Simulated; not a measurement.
# Pt2Li4, RPBE: a self-consistent calculation at fixed positions

Program: an electronic-structure code (development build), plane waves with its own PAW datasets. The cell is a slab in vacuum. It was generated, and needn't be a real material.

## Input

Lengths are in Å, energies in eV and positions fractional. Keys for the starting density, mixing and convergence are left out.

```yaml
crystal:
  lattice:
    - [4.200816, 0.0, 0.0]
    - [-2.102908, 3.638005, 0.0]
    - [0.0, 0.0, 21.11930409]
  atoms:
    - { symbol: Pt, position: [0.95865, 0.883305, 0.40247538] }
    - { symbol: Pt, position: [0.051583, 0.014546, 0.51688784] }
    - { symbol: Li, position: [0.315278, 0.691624, 0.45172769] }
    - { symbol: Li, position: [0.358216, 0.653525, 0.59752462] }
    - { symbol: Li, position: [0.608947, 0.224637, 0.4647086] }
    - { symbol: Li, position: [0.689826, 0.35095, 0.58886633] }
kpoints:
  mp_grid: { grid: [5, 5, 1], shift: [0.0, 0.0, 0.0] }
magnetization:
  spin_polarized: false
scf:
  occupations: { method: fermi_dirac }
  lower_state_search: "off"
hamiltonian:
  pseudopotentials: { kind: paw }
  xc: rpbe
efield:
  axis: 3
  dipole_correction: true
basis:
  ecutwfc: 420
```

## Result

- Free energy: -25894.7528 eV per cell, -4315.7921 eV per atom (its zero depends on the PAW datasets)
- Energy extrapolated to zero smearing: -25894.7322 eV per cell
- Valence electrons: 48
- k-points at the start of the run: 13
- Spin: not polarised

Electrons near each atom are the smooth valence density's integral over a sphere (radii in Å: Pt 1.40, Li 1.40). The spheres may overlap, only waves up to 11 Å⁻¹ are summed, and the values aren't ionic charges.

| Atom | Electrons |
|---|---|
| Pt 1 | 16.96 |
| Pt 2 | 17.00 |
| Li 3 | 3.22 |
| Li 4 | 2.56 |
| Li 5 | 3.14 |
| Li 6 | 2.64 |

Long-wave Fourier components of the smooth valence density, as its integral over the cell times exp(-iG·r), in electrons:

| h k l | d, Å | Re | Im |
|---|---|---|---|
| 0 0 1 | 21.119 | -42.9 | -6.64 |
| 0 0 2 | 10.560 | 29.9 | 10.2 |
| 0 0 3 | 7.040 | -14.1 | -9.20 |
| 0 0 4 | 5.280 | 1.24 | 4.10 |
| 0 0 5 | 4.224 | 5.17 | 2.68 |
| 1 -1 0 | 3.639 | 19.1 | -8.50 |
| 0 1 0 | 3.638 | 19.4 | 7.14 |
| 1 0 0 | 3.637 | 19.9 | -1.19 |
| 1 -1 1 | 3.586 | -20.2 | 2.38 |
| 1 -1 -1 | 3.586 | -14.1 | 12.6 |
| 0 1 1 | 3.585 | -12.8 | -10.5 |
| 0 1 -1 | 3.585 | -22.8 | -0.47 |
| 1 0 1 | 3.584 | -15.9 | -4.44 |
| 1 0 -1 | 3.584 | -19.8 | 7.77 |

This state isn't known to be the ground state.
